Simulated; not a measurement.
# Li2Co2Na6, PBE: a self-consistent calculation at fixed positions

Program: an electronic-structure code (development build), plane waves with its own PAW datasets. The cell is a known structure type with other elements put in, at an estimated volume. It was generated, and needn't be a real material.

## Input

Lengths are in Å, energies in eV and positions fractional. Keys for the starting density, mixing and convergence are left out.

```yaml
crystal:
  lattice:
    - [3.10601565, 5.37977598, 0.0]
    - [-3.10601565, 5.37977598, 0.0]
    - [0.0, -3.58651336, 5.46848312]
  atoms:
    - { symbol: Li, position: [0.2885, 0.2885, 0.8655] }
    - { symbol: Li, position: [0.7885, 0.7885, 0.3655] }
    - { symbol: Co, position: [0.0127, 0.0127, 0.0381], spin: 3.0 }
    - { symbol: Co, position: [0.5127, 0.5127, 0.5381], spin: 3.0 }
    - { symbol: Na, position: [0.1406, 0.3621, 0.2499] }
    - { symbol: Na, position: [0.7472, 0.1406, 0.2499] }
    - { symbol: Na, position: [0.3621, 0.7472, 0.2499] }
    - { symbol: Na, position: [0.2472, 0.8621, 0.7499] }
    - { symbol: Na, position: [0.8621, 0.6406, 0.7499] }
    - { symbol: Na, position: [0.6406, 0.2472, 0.7499] }
kpoints:
  mp_grid: { grid: [4, 4, 4], shift: [0.0, 0.0, 0.5] }
magnetization:
  spin_polarized: true
scf:
  occupations: { method: fermi_dirac }
hamiltonian:
  pseudopotentials: { kind: paw }
  xc: pbe
basis:
  ecutwfc: 420
```

## Result

- Free energy: -19568.5204 eV per cell, -1956.8520 eV per atom (its zero depends on the PAW datasets)
- Energy extrapolated to zero smearing: -19568.3787 eV per cell
- Valence electrons: 94
- k-points at the start of the run: 10
- Spin: collinear
- Total spin moment of the cell: about 2.2 μB

Electrons near each atom are the smooth valence density's integral over a sphere (radii in Å: Li 1.40, Co 1.39, Na 1.40). The spheres may overlap, only waves up to 11 Å⁻¹ are summed, and the values aren't ionic charges. The spin moments are the program's own, from other spheres that don't overlap.

| Atom | Electrons | Spin moment, μB |
|---|---|---|
| Li 1 | 2.52 | -0.01 |
| Li 2 | 2.52 | -0.01 |
| Co 3 | 16.47 | 1.14 |
| Co 4 | 16.47 | 1.14 |
| Na 5 | 8.64 | 0.00 |
| Na 6 | 8.64 | 0.00 |
| Na 7 | 8.64 | 0.00 |
| Na 8 | 8.64 | 0.00 |
| Na 9 | 8.64 | 0.00 |
| Na 10 | 8.64 | 0.00 |

Long-wave Fourier components of the smooth valence density, as its integral over the cell times exp(-iG·r), in electrons:

| h k l | d, Å | Re | Im |
|---|---|---|---|
| 0 1 -1 | 4.499 | 33.5 | 2.16 |
| 1 1 0 | 4.499 | 33.5 | -2.16 |
| 1 0 -1 | 4.499 | 33.5 | 2.16 |
| 0 1 1 | 3.262 | 19.7 | -10.8 |
| 1 0 1 | 3.262 | 19.7 | -10.8 |
| 1 1 -2 | 3.262 | 19.7 | 10.8 |
| 1 2 -1 | 3.106 | 11.1 | 0.00 |
| 1 -1 0 | 3.106 | 11.1 | 0.00 |
| 2 1 -1 | 3.106 | 11.1 | 0.00 |
| 0 0 2 | 2.734 | -17.1 | -7.70 |
| 1 2 -2 | 2.701 | -28.6 | 0.00 |
| 1 2 0 | 2.701 | 28.6 | 0.00 |
| 1 -1 1 | 2.701 | 28.6 | 0.00 |
| 1 -1 -1 | 2.701 | -28.6 | 0.00 |

This state isn't known to be the ground state.
